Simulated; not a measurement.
# Li4Mn2Ga2O8, r2SCAN: a self-consistent calculation at fixed positions

Program: an electronic-structure code (development build), plane waves with its own PAW datasets. The cell is a known structure type with other elements put in, then strained and with its atoms displaced. It was generated, and needn't be a real material.

## Input

Lengths are in Å, energies in eV and positions fractional. Keys for the starting density, mixing and convergence are left out.

```yaml
crystal:
  lattice:
    - [6.406744, 0.059188, -0.042313]
    - [0.050322, 5.36342, -0.058133]
    - [-0.0333, -0.053809, 5.073735]
  atoms:
    - { symbol: Li, position: [0.747804, 0.824382, 0.998538] }
    - { symbol: Li, position: [0.744907, 0.16048, 0.496592] }
    - { symbol: Li, position: [0.249904, 0.82993, 0.00153] }
    - { symbol: Li, position: [0.251284, 0.168104, 0.491431] }
    - { symbol: Mn, position: [0.504157, 0.328039, 0.996611] }
    - { symbol: Mn, position: [0.003368, 0.672292, 0.499024] }
    - { symbol: Ga, position: [0.00219, 0.314235, 0.984934] }
    - { symbol: Ga, position: [0.503236, 0.676674, 0.488852] }
    - { symbol: O, position: [0.506651, 0.689531, 0.163052] }
    - { symbol: O, position: [0.996121, 0.323102, 0.656887] }
    - { symbol: O, position: [0.500113, 0.385822, 0.580685] }
    - { symbol: O, position: [0.00501, 0.613149, 0.082813] }
    - { symbol: O, position: [0.789748, 0.183705, 0.095489] }
    - { symbol: O, position: [0.717485, 0.821144, 0.601163] }
    - { symbol: O, position: [0.207435, 0.181324, 0.100665] }
    - { symbol: O, position: [0.290563, 0.820361, 0.595692] }
kpoints:
  mp_grid: { grid: [3, 4, 4], shift: [0.5, 0.5, 0.5] }
magnetization:
  spin_polarized: false
scf:
  occupations: { method: cold, width: 0.0231 }
  lower_state_search: "off"
hamiltonian:
  pseudopotentials: { kind: paw }
  xc: r2scan
basis:
  ecutwfc: 500
```

## Result

- Free energy: -20757.6189 eV per cell, -1297.3512 eV per atom (its zero depends on the PAW datasets)
- Energy extrapolated to zero smearing: -20757.6189 eV per cell
- Valence electrons: 116
- k-points at the start of the run: 24
- Spin: not polarised

Electrons near each atom are the smooth valence density's integral over a sphere (radii in Å: Li 1.40, Mn 1.40, Ga 1.40, O 0.95). The spheres may overlap, only waves up to 11 Å⁻¹ are summed, and the values aren't ionic charges.

| Atom | Electrons |
|---|---|
| Li 1 | 3.56 |
| Li 2 | 3.55 |
| Li 3 | 3.49 |
| Li 4 | 3.52 |
| Mn 5 | 14.16 |
| Mn 6 | 14.26 |
| Ga 7 | 15.96 |
| Ga 8 | 15.81 |
| O 9 | 5.83 |
| O 10 | 5.82 |
| O 11 | 5.84 |
| O 12 | 5.81 |
| O 13 | 5.83 |
| O 14 | 5.83 |
| O 15 | 5.88 |
| O 16 | 5.84 |

Long-wave Fourier components of the smooth valence density, as its integral over the cell times exp(-iG·r), in electrons:

| h k l | d, Å | Re | Im |
|---|---|---|---|
| 1 0 0 | 6.405 | 0.22 | 0.43 |
| 0 1 0 | 5.362 | -20.4 | -0.05 |
| 0 0 1 | 5.072 | -0.23 | 0.12 |
| 1 1 0 | 4.149 | 0.27 | -5.13 |
| 1 -1 0 | 4.075 | 0.06 | 4.94 |
| 1 0 -1 | 4.002 | 4.92 | -1.85 |
| 1 0 1 | 3.952 | 4.09 | 2.36 |
| 0 1 -1 | 3.725 | -1.66 | -34.7 |
| 0 1 1 | 3.646 | 2.51 | -35.0 |
| 1 1 -1 | 3.251 | 0.23 | 0.48 |
| 2 0 0 | 3.203 | 34.0 | -1.97 |
| 1 -1 1 | 3.189 | -0.34 | -1.16 |
| 1 1 1 | 3.173 | -0.68 | -1.79 |
| 1 -1 -1 | 3.164 | -0.49 | 1.82 |

This state isn't known to be the ground state.
